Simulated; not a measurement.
# F6K3Y, PBE: a self-consistent calculation at fixed positions

Program: an electronic-structure code (development build), plane waves with its own PAW datasets. The cell is a slab in vacuum. It was generated, and needn't be a real material.

## Input

Lengths are in Å, energies in eV and positions fractional. Keys for the starting density, mixing and convergence are left out.

```yaml
crystal:
  lattice:
    - [9.16467, 0.0, 0.0]
    - [-0.051779, -6.535492, 0.0]
    - [0.0, 0.0, 19.57104178]
  atoms:
    - { symbol: F, position: [0.063833, 0.132858, 0.51704164] }
    - { symbol: F, position: [0.579994, 0.205834, 0.54463779] }
    - { symbol: K, position: [0.834992, 0.426444, 0.44865339] }
    - { symbol: K, position: [0.322704, 0.43001, 0.45038904] }
    - { symbol: K, position: [0.567315, 0.924792, 0.43465369] }
    - { symbol: F, position: [0.703073, 0.561047, 0.56534631] }
    - { symbol: F, position: [0.2158, 0.764953, 0.49684308] }
    - { symbol: F, position: [0.943082, 0.771577, 0.48979372] }
    - { symbol: F, position: [0.425743, 0.561741, 0.56289218] }
    - { symbol: "Y", position: [0.083991, 0.930898, 0.44661736] }
kpoints:
  mp_grid: { grid: [2, 3, 1], shift: [0.0, 0.5, 0.0] }
magnetization:
  spin_polarized: false
scf:
  occupations: { method: fermi_dirac }
hamiltonian:
  pseudopotentials: { kind: paw }
  xc: pbe
basis:
  ecutwfc: 420
efield:
  axis: 3
  dipole_correction: true
```

## Result

- Free energy: -13312.2480 eV per cell, -1331.2248 eV per atom (its zero depends on the PAW datasets)
- Energy extrapolated to zero smearing: -13312.0625 eV per cell
- Valence electrons: 80
- k-points at the start of the run: 4
- Spin: not polarised

Electrons near each atom are the smooth valence density's integral over a sphere (radii in Å: F 0.96, K 1.40, Y 1.40). The spheres may overlap, only waves up to 11 Å⁻¹ are summed, and the values aren't ionic charges.

| Atom | Electrons |
|---|---|
| F 1 | 6.72 |
| F 2 | 6.49 |
| K 3 | 7.80 |
| K 4 | 7.83 |
| K 5 | 7.78 |
| F 6 | 6.44 |
| F 7 | 6.74 |
| F 8 | 6.77 |
| F 9 | 6.47 |
| Y 10 | 9.88 |

Long-wave Fourier components of the smooth valence density, as its integral over the cell times exp(-iG·r), in electrons:

| h k l | d, Å | Re | Im |
|---|---|---|---|
| 0 0 1 | 19.571 | -75.3 | -4.37 |
| 0 0 2 | 9.786 | 62.5 | 7.22 |
| 1 0 0 | 9.164 | 1.52 | -2.06 |
| 1 0 1 | 8.300 | -4.83 | -2.43 |
| 1 0 -1 | 8.300 | 0.13 | 7.23 |
| 1 0 2 | 6.689 | 9.15 | 5.38 |
| 1 0 -2 | 6.689 | 0.28 | -12.2 |
| 0 1 0 | 6.535 | -3.48 | 7.53 |
| 0 0 3 | 6.524 | -45.1 | -8.22 |
| 0 1 1 | 6.199 | 4.36 | -12.3 |
| 0 1 -1 | 6.199 | 1.54 | -2.08 |
| 0 1 2 | 5.435 | -4.13 | 15.0 |
| 0 1 -2 | 5.435 | 1.38 | -2.52 |
| 1 -1 0 | 5.341 | 6.46 | -10.5 |

This state isn't known to be the ground state.
